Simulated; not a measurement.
# Li2Nb2O4, PBEsol: a self-consistent calculation at fixed positions

Program: an electronic-structure code (development build), plane waves with its own PAW datasets. The cell matches entry 1008671 of the Crystallography Open Database, at 0.996 times its volume per atom.

## Input

Lengths are in Å, energies in eV and positions fractional. Keys for the starting density, mixing and convergence are left out.

```yaml
crystal:
  lattice:
    - [2.91714148, 0.0, 0.0]
    - [-1.45857074, 2.52631842, 0.0]
    - [0.0, 0.0, 10.44518408]
  atoms:
    - { symbol: Li, position: [0.0, 0.0, 0.0] }
    - { symbol: Li, position: [0.0, 0.0, 0.5] }
    - { symbol: Nb, position: [0.3333, 0.6667, 0.75] }
    - { symbol: Nb, position: [0.6666, 0.3333, 0.25] }
    - { symbol: O, position: [0.3333, 0.6667, 0.1285] }
    - { symbol: O, position: [0.6666, 0.3333, 0.6285] }
    - { symbol: O, position: [0.3333, 0.6667, 0.3715] }
    - { symbol: O, position: [0.6667, 0.3334, 0.8715] }
kpoints:
  mp_grid: { grid: [7, 7, 2], shift: [0.0, 0.0, 0.0] }
magnetization:
  spin_polarized: false
scf:
  occupations: { method: cold, width: 0.1149 }
  lower_state_search: "off"
hamiltonian:
  pseudopotentials: { kind: paw }
  xc: pbesol
basis:
  ecutwfc: 420
```

## Result

- Free energy: -11649.8498 eV per cell, -1456.2312 eV per atom (its zero depends on the PAW datasets)
- Energy extrapolated to zero smearing: -11649.8498 eV per cell
- Valence electrons: 56
- k-points at the start of the run: 50
- Spin: not polarised

Electrons near each atom are the smooth valence density's integral over a sphere (radii in Å: Li 1.40, Nb 1.40, O 0.95). The spheres may overlap, only waves up to 11 Å⁻¹ are summed, and the values aren't ionic charges.

| Atom | Electrons |
|---|---|
| Li 1 | 3.21 |
| Li 2 | 3.21 |
| Nb 3 | 11.97 |
| Nb 4 | 11.97 |
| O 5 | 5.76 |
| O 6 | 5.76 |
| O 7 | 5.76 |
| O 8 | 5.76 |

Long-wave Fourier components of the smooth valence density, as its integral over the cell times exp(-iG·r), in electrons:

| h k l | d, Å | Re | Im |
|---|---|---|---|
| 0 0 2 | 5.223 | -16.5 | 0.00 |
| 0 0 4 | 2.611 | -0.85 | 0.00 |
| 1 0 0 | 2.526 | -9.78 | 0.00 |
| 1 -1 0 | 2.526 | -9.79 | 0.00 |
| 0 1 0 | 2.526 | -9.78 | 0.00 |
| 1 0 1 | 2.455 | -0.45 | 0.00 |
| 1 0 -1 | 2.455 | 0.45 | 0.00 |
| 1 -1 1 | 2.455 | 0.45 | 0.00 |
| 1 -1 -1 | 2.455 | -0.45 | 0.00 |
| 0 1 1 | 2.455 | 0.45 | 0.00 |
| 0 1 -1 | 2.455 | -0.45 | 0.00 |
| 1 0 2 | 2.274 | 8.03 | 0.00 |
| 1 0 -2 | 2.274 | 8.03 | 0.00 |
| 1 -1 2 | 2.274 | 8.03 | 0.00 |

This state isn't known to be the ground state.
